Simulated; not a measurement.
# BiLiF6Cs2, B3LYP: a self-consistent calculation at fixed positions

Program: an electronic-structure code (development build), plane waves with its own PAW datasets. The cell is a known structure type with other elements put in, at an estimated volume. It was generated, and needn't be a real material.

## Input

Lengths are in Å, energies in eV and positions fractional. Keys for the starting density, mixing and convergence are left out.

```yaml
crystal:
  lattice:
    - [0.0, 4.656855, 4.656855]
    - [4.656855, 0.0, 4.656855]
    - [4.656855, 4.656855, 0.0]
  atoms:
    - { symbol: Bi, position: [0.0, 0.0, 0.0] }
    - { symbol: Li, position: [0.5, 0.5, 0.5] }
    - { symbol: F, position: [0.765, 0.235, 0.235] }
    - { symbol: F, position: [0.235, 0.765, 0.235] }
    - { symbol: F, position: [0.235, 0.765, 0.765] }
    - { symbol: F, position: [0.765, 0.235, 0.765] }
    - { symbol: F, position: [0.235, 0.235, 0.765] }
    - { symbol: F, position: [0.765, 0.765, 0.235] }
    - { symbol: Cs, position: [0.25, 0.25, 0.25] }
    - { symbol: Cs, position: [0.75, 0.75, 0.75] }
kpoints:
  mp_grid: { grid: [2, 2, 2], shift: [0, 0, 0] }
magnetization:
  spin_polarized: false
scf:
  occupations: { method: fermi_dirac }
hamiltonian:
  pseudopotentials: { kind: paw }
  xc: b3lyp
basis:
  ecutwfc: 420
```

## Result

The hybrid ran on the mesh above. Its free energy and density were then corrected to a 4×4×4 mesh, by adding the change that a BLYP run showed between the two meshes.

- Free energy: -28865.8002 eV per cell, -2886.5800 eV per atom (its zero depends on the PAW datasets)
- Valence electrons: 78
- k-points at the start of the run: 3
- Spin: not polarised

Electrons near each atom are the smooth valence density's integral over a sphere (radii in Å: Bi 1.40, Li 1.40, F 0.96, Cs 1.40). The spheres may overlap, only waves up to 11 Å⁻¹ are summed, and the values aren't ionic charges.

| Atom | Electrons |
|---|---|
| Bi 1 | 12.77 |
| Li 2 | 2.25 |
| F 3 | 6.73 |
| F 4 | 6.73 |
| F 5 | 6.73 |
| F 6 | 6.73 |
| F 7 | 6.73 |
| F 8 | 6.73 |
| Cs 9 | 6.68 |
| Cs 10 | 6.68 |

Long-wave Fourier components of the smooth valence density, as its integral over the cell times exp(-iG·r), in electrons:

| h k l | d, Å | Re | Im |
|---|---|---|---|
| 0 0 1 | 5.377 | 13.1 | 0.00 |
| 0 1 0 | 5.377 | 13.1 | 0.00 |
| 1 0 0 | 5.377 | 13.1 | 0.00 |
| 1 1 1 | 5.377 | 13.1 | 0.00 |
| 0 1 1 | 4.657 | 15.3 | 0.00 |
| 1 0 1 | 4.657 | 15.3 | 0.00 |
| 1 1 0 | 4.657 | 15.3 | 0.00 |
| 0 1 -1 | 3.293 | 6.28 | 0.00 |
| 1 0 -1 | 3.293 | 6.28 | 0.00 |
| 1 1 2 | 3.293 | 6.28 | 0.00 |
| 1 2 1 | 3.293 | 6.28 | 0.00 |
| 1 -1 0 | 3.293 | 6.28 | 0.00 |
| 2 1 1 | 3.293 | 6.28 | 0.00 |
| 0 1 2 | 2.808 | 4.65 | 0.00 |

This state isn't known to be the ground state.
